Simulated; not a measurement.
# Se6Cl2Mg2Bi4, PBE: a self-consistent calculation at fixed positions

Program: an electronic-structure code (development build), plane waves with its own PAW datasets. The cell is a known structure type with other elements put in, then strained and with its atoms displaced. It was generated, and needn't be a real material.

## Input

Lengths are in Å, energies in eV and positions fractional. Keys for the starting density, mixing and convergence are left out.

```yaml
crystal:
  lattice:
    - [7.863491, 0.156313, -0.011715]
    - [0.080505, 4.270602, -0.032788]
    - [-2.704002, -0.139634, 10.777576]
  atoms:
    - { symbol: Se, position: [0.055802, 0.21389, 0.15821] }
    - { symbol: Se, position: [0.968975, 0.769226, 0.851485] }
    - { symbol: Se, position: [0.19623, 0.220967, 0.656748] }
    - { symbol: Se, position: [0.801208, 0.749336, 0.338849] }
    - { symbol: Cl, position: [0.601498, 0.236916, 0.90047] }
    - { symbol: Cl, position: [0.417068, 0.748702, 0.110879] }
    - { symbol: Mg, position: [0.034259, 0.257344, 0.418078] }
    - { symbol: Mg, position: [0.943258, 0.776887, 0.590045] }
    - { symbol: Se, position: [0.700633, 0.286819, 0.585021] }
    - { symbol: Se, position: [0.298813, 0.750389, 0.403396] }
    - { symbol: Bi, position: [0.513203, 0.237178, 0.344567] }
    - { symbol: Bi, position: [0.461245, 0.749285, 0.648552] }
    - { symbol: Bi, position: [0.194309, 0.258099, 0.92955] }
    - { symbol: Bi, position: [0.824905, 0.746792, 0.070186] }
kpoints:
  mp_grid: { grid: [3, 4, 2], shift: [0.5, 0.0, 0.5] }
magnetization:
  spin_polarized: false
scf:
  occupations: { method: fermi_dirac }
  lower_state_search: "off"
hamiltonian:
  pseudopotentials: { kind: paw }
  xc: pbe
basis:
  ecutwfc: 420
```

## Result

- Free energy: -88415.0128 eV per cell, -6315.3581 eV per atom (its zero depends on the PAW datasets)
- Energy extrapolated to zero smearing: -88414.9323 eV per cell
- Valence electrons: 190
- k-points at the start of the run: 12
- Spin: not polarised

Electrons near each atom are the smooth valence density's integral over a sphere (radii in Å: Se 1.40, Cl 1.28, Mg 1.40, Bi 1.40). The spheres may overlap, only waves up to 11 Å⁻¹ are summed, and the values aren't ionic charges.

| Atom | Electrons |
|---|---|
| Se 1 | 14.97 |
| Se 2 | 15.01 |
| Se 3 | 15.04 |
| Se 4 | 15.01 |
| Cl 5 | 6.15 |
| Cl 6 | 6.16 |
| Mg 7 | 8.85 |
| Mg 8 | 8.84 |
| Se 9 | 15.02 |
| Se 10 | 15.02 |
| Bi 11 | 12.66 |
| Bi 12 | 12.68 |
| Bi 13 | 12.63 |
| Bi 14 | 12.61 |

Long-wave Fourier components of the smooth valence density, as its integral over the cell times exp(-iG·r), in electrons:

| h k l | d, Å | Re | Im |
|---|---|---|---|
| 0 0 1 | 10.773 | -21.8 | -2.00 |
| 1 0 0 | 7.621 | 20.8 | -3.00 |
| 1 0 -1 | 7.092 | 11.0 | -2.07 |
| 1 0 1 | 5.609 | 25.9 | 0.01 |
| 0 0 2 | 5.386 | 8.35 | 0.15 |
| 1 0 -2 | 5.014 | -1.84 | 3.06 |
| 0 1 0 | 4.268 | 5.28 | 0.76 |
| 0 1 -1 | 3.989 | -2.22 | 1.23 |
| 1 0 2 | 3.966 | 5.18 | 3.01 |
| 0 1 1 | 3.947 | 6.39 | 0.50 |
| 2 0 -1 | 3.905 | -2.93 | -2.71 |
| 2 0 0 | 3.811 | 2.72 | 2.23 |
| 1 1 0 | 3.778 | -14.9 | -3.31 |
| 1 1 -1 | 3.726 | -11.6 | 2.92 |

This state isn't known to be the ground state.
